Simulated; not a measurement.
# Cu2CaS2, r2SCANh: a self-consistent calculation at fixed positions

Program: an electronic-structure code (development build), plane waves with its own PAW datasets. The cell is strained, with displaced atoms. It was generated, and needn't be a real material.

## Input

Lengths are in Å, energies in eV and positions fractional. Keys for the starting density, mixing and convergence are left out.

```yaml
crystal:
  lattice:
    - [2.04234, 3.418813, -0.042891]
    - [-1.895619, 3.334103, -0.015575]
    - [-0.045224, -0.055885, 6.568481]
  atoms:
    - { symbol: Cu, position: [0.386101, 0.334167, 0.368602], spin: 1.0 }
    - { symbol: Cu, position: [0.65617, 0.66789, 0.632533], spin: 1.0 }
    - { symbol: Ca, position: [0.007518, 0.953448, 0.977579], spin: 0.0 }
    - { symbol: S, position: [0.322159, 0.346397, 0.726756], spin: 0.0 }
    - { symbol: S, position: [0.674368, 0.651781, 0.266032], spin: 0.0 }
kpoints:
  mp_grid: { grid: [3, 3, 2], shift: [0, 0, 0] }
magnetization:
  spin_polarized: true
scf:
  occupations: { method: methfessel_paxton, width: 0.0836 }
hamiltonian:
  pseudopotentials: { kind: paw }
  xc: r2scanh
basis:
  ecutwfc: 500
```

## Result

The hybrid ran on the mesh above. Its free energy and density were then corrected to a 5×5×3 mesh, by adding the change that an r2SCAN run showed between the two meshes.

- Free energy: -16899.1495 eV per cell, -3379.8299 eV per atom (its zero depends on the PAW datasets)
- Valence electrons: 60
- k-points at the start of the run: 10
- Spin: collinear, with every site's spin moment under 0.01 μB

Electrons near each atom are the smooth valence density's integral over a sphere (radii in Å: Cu 1.40, Ca 1.40, S 1.32). The spheres may overlap, only waves up to 11 Å⁻¹ are summed, and the values aren't ionic charges.

| Atom | Electrons |
|---|---|
| Cu 1 | 18.80 |
| Cu 2 | 18.76 |
| Ca 3 | 8.47 |
| S 4 | 5.58 |
| S 5 | 5.55 |

Long-wave Fourier components of the smooth valence density, as its integral over the cell times exp(-iG·r), in electrons:

| h k l | d, Å | Re | Im |
|---|---|---|---|
| 0 0 1 | 6.567 | -16.9 | 1.21 |
| 1 0 0 | 3.465 | -17.0 | 2.39 |
| 1 1 0 | 3.374 | -6.77 | 2.81 |
| 0 1 0 | 3.337 | -13.0 | 1.86 |
| 0 0 2 | 3.284 | -2.90 | 1.45 |
| 1 0 -1 | 3.090 | 30.3 | -4.85 |
| 1 0 1 | 3.039 | 7.60 | 1.12 |
| 1 1 -1 | 3.022 | -3.47 | 2.49 |
| 1 1 1 | 2.981 | 27.2 | -1.88 |
| 0 1 1 | 2.979 | 0.80 | 2.55 |
| 0 1 -1 | 2.972 | 30.0 | 0.84 |
| 1 0 -2 | 2.408 | -11.5 | 0.72 |
| 1 1 -2 | 2.373 | 30.2 | -3.54 |
| 1 0 2 | 2.360 | 25.6 | -1.81 |

This state isn't known to be the ground state.
